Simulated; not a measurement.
# Lu7S2Os2, a composed functional +U: a self-consistent calculation at fixed positions

Program: an electronic-structure code (development build), plane waves with its own PAW datasets. The cell is a known structure type with other elements put in, at an estimated volume. It was generated, and needn't be a real material.

## Input

Lengths are in Å, energies in eV and positions fractional. Keys for the starting density, mixing and convergence are left out.

```yaml
crystal:
  lattice:
    - [-1.89275, 7.402195, 4.604224]
    - [3.785499, 0.0, 0.0]
    - [1.89275, 7.402195, -4.604224]
  atoms:
    - { symbol: Lu, position: [0.0008, 0.0008, 0.9992] }
    - { symbol: S, position: [0.2673, 0.7673, 0.7327] }
    - { symbol: Lu, position: [0.9094, 0.2657, 0.378] }
    - { symbol: Lu, position: [0.622, 0.2657, 0.0906] }
    - { symbol: Os, position: [0.696, 0.9325, 0.831] }
    - { symbol: Os, position: [0.169, 0.9325, 0.304] }
    - { symbol: Lu, position: [0.3102, 0.6267, 0.0568] }
    - { symbol: Lu, position: [0.9432, 0.6267, 0.6898] }
    - { symbol: Lu, position: [0.2868, 0.4172, 0.4524] }
    - { symbol: Lu, position: [0.5476, 0.4172, 0.7132] }
    - { symbol: S, position: [0.6611, 0.6611, 0.3389] }
kpoints:
  mp_grid: { grid: [3, 5, 3], shift: [0.5, 0.0, 0.5] }
magnetization:
  spin_polarized: false
scf:
  occupations: { method: cold, width: 0.0153 }
  lower_state_search: "off"
hamiltonian:
  pseudopotentials: { kind: paw }
  xc: { exchange: pbe, correlation: pbe }
  hubbard:
    projectors: all-electron-ortho-atomic
    sites: [{ species: Lu, l: f, u_eff: 2.31 }]
basis:
  ecutwfc: 420
```

## Result

- Free energy: -127708.7308 eV per cell, -11609.8846 eV per atom (its zero depends on the PAW datasets)
- Energy extrapolated to zero smearing: -127708.7304 eV per cell
- Valence electrons: 219
- k-points at the start of the run: 16
- Spin: not polarised

Electrons near each atom are the smooth valence density's integral over a sphere (radii in Å: Lu 1.40, S 1.32, Os 1.40). The spheres may overlap, only waves up to 11 Å⁻¹ are summed, and the values aren't ionic charges.

| Atom | Electrons |
|---|---|
| Lu 1 | 22.71 |
| S 2 | 5.30 |
| Lu 3 | 22.90 |
| Lu 4 | 22.90 |
| Os 5 | 15.00 |
| Os 6 | 15.00 |
| Lu 7 | 23.04 |
| Lu 8 | 23.04 |
| Lu 9 | 22.95 |
| Lu 10 | 22.95 |
| S 11 | 5.32 |

Eigenvalues of the Hubbard occupation matrices (for one spin):

- Lu 1 4f: 1.00 1.00 1.00 1.00 1.00 1.00 1.00
- Lu 3 4f: 1.00 1.00 1.00 1.00 1.00 1.00 1.00
- Lu 4 4f: 1.00 1.00 1.00 1.00 1.00 1.00 1.00
- Lu 7 4f: 1.00 1.00 1.00 1.00 1.00 1.00 1.00
- Lu 8 4f: 1.00 1.00 1.00 1.00 1.00 1.00 1.00
- Lu 9 4f: 1.00 1.00 1.00 1.00 1.00 1.00 1.00
- Lu 10 4f: 1.00 1.00 1.00 1.00 1.00 1.00 1.00

Long-wave Fourier components of the smooth valence density, as its integral over the cell times exp(-iG·r), in electrons:

| h k l | d, Å | Re | Im |
|---|---|---|---|
| 0 0 1 | 7.819 | 10.7 | 0.46 |
| 1 0 0 | 7.819 | 10.7 | -0.46 |
| 1 0 1 | 7.402 | -40.2 | 0.00 |
| 1 0 -1 | 4.604 | 10.8 | 18.2 |
| 1 0 2 | 4.350 | 8.78 | -3.43 |
| 2 0 1 | 4.350 | 8.78 | 3.43 |
| 0 0 2 | 3.910 | 7.54 | -2.51 |
| 2 0 0 | 3.910 | 7.54 | 2.51 |
| 2 0 2 | 3.701 | -28.9 | 0.00 |
| 0 1 1 | 3.667 | 7.67 | 0.00 |
| 1 -1 0 | 3.667 | 7.67 | 0.00 |
| 0 1 0 | 3.501 | -25.7 | -14.2 |
| 1 -1 -1 | 3.501 | -25.7 | -14.2 |
| 0 1 2 | 3.165 | 18.6 | 10.2 |

This state isn't known to be the ground state.
